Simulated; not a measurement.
# Cd2Hg2O4, a composed functional: a self-consistent calculation at fixed positions

Program: an electronic-structure code (development build), plane waves with its own PAW datasets. The cell is strained, with displaced atoms. It was generated, and needn't be a real material.

## Input

Lengths are in Å, energies in eV and positions fractional. Keys for the starting density, mixing and convergence are left out.

```yaml
crystal:
  lattice:
    - [3.027522, 5.339408, -0.112681]
    - [2.995772, -1.761613, 0.067856]
    - [-2.925813, -1.634685, -5.791501]
  atoms:
    - { symbol: Cd, position: [0.97364, 0.974732, 0.937207] }
    - { symbol: Cd, position: [0.493168, 0.510408, 0.995212] }
    - { symbol: Hg, position: [0.488226, 0.998627, 0.479399] }
    - { symbol: Hg, position: [0.949899, 0.518235, 0.486822] }
    - { symbol: O, position: [0.257345, 0.684599, 0.192823] }
    - { symbol: O, position: [0.762035, 0.091955, 0.18808] }
    - { symbol: O, position: [0.178182, 0.9431, 0.777471] }
    - { symbol: O, position: [0.737834, 0.429207, 0.777859] }
kpoints:
  mp_grid: { grid: [3, 5, 3], shift: [0.5, 0.0, 0.0] }
magnetization:
  spin_polarized: false
scf:
  occupations: { method: fermi_dirac, width: 0.0881 }
  lower_state_search: "off"
hamiltonian:
  pseudopotentials: { kind: paw }
  xc:
    exchange: { pbe: { weight: 1.0, kappa: 0.661, mu: 0.2783 } }
    correlation: { pbe: { weight: 1.0, beta: 0.0589 } }
basis:
  ecutwfc: 420
```

## Result

- Free energy: -46683.0535 eV per cell, -5835.3817 eV per atom (its zero depends on the PAW datasets)
- Energy extrapolated to zero smearing: -46683.0531 eV per cell
- Valence electrons: 104
- k-points at the start of the run: 23
- Spin: not polarised

Electrons near each atom are the smooth valence density's integral over a sphere (radii in Å: Cd 1.40, Hg 1.40, O 0.95). The spheres may overlap, only waves up to 11 Å⁻¹ are summed, and the values aren't ionic charges.

| Atom | Electrons |
|---|---|
| Cd 1 | 19.01 |
| Cd 2 | 18.58 |
| Hg 3 | 18.90 |
| Hg 4 | 18.77 |
| O 5 | 5.67 |
| O 6 | 5.60 |
| O 7 | 5.68 |
| O 8 | 5.62 |

Long-wave Fourier components of the smooth valence density, as its integral over the cell times exp(-iG·r), in electrons:

| h k l | d, Å | Re | Im |
|---|---|---|---|
| 0 0 1 | 5.809 | 5.61 | 4.24 |
| 1 0 0 | 5.534 | 1.20 | 6.68 |
| 1 0 -1 | 5.317 | 1.02 | -10.5 |
| 1 0 1 | 3.348 | -1.54 | 5.83 |
| 0 1 -1 | 3.347 | -1.68 | -0.80 |
| 0 1 0 | 3.312 | 2.20 | 6.22 |
| 1 0 -2 | 3.205 | -4.24 | -4.25 |
| 2 0 -1 | 3.066 | -5.98 | -8.40 |
| 1 -1 0 | 3.043 | -4.33 | -7.26 |
| 1 1 -1 | 3.004 | 43.4 | 0.94 |
| 0 0 2 | 2.904 | 31.4 | 12.2 |
| 2 0 0 | 2.767 | 30.3 | 10.8 |
| 1 -1 1 | 2.742 | 56.2 | 19.5 |
| 1 1 0 | 2.675 | 13.3 | -1.20 |

This state isn't known to be the ground state.
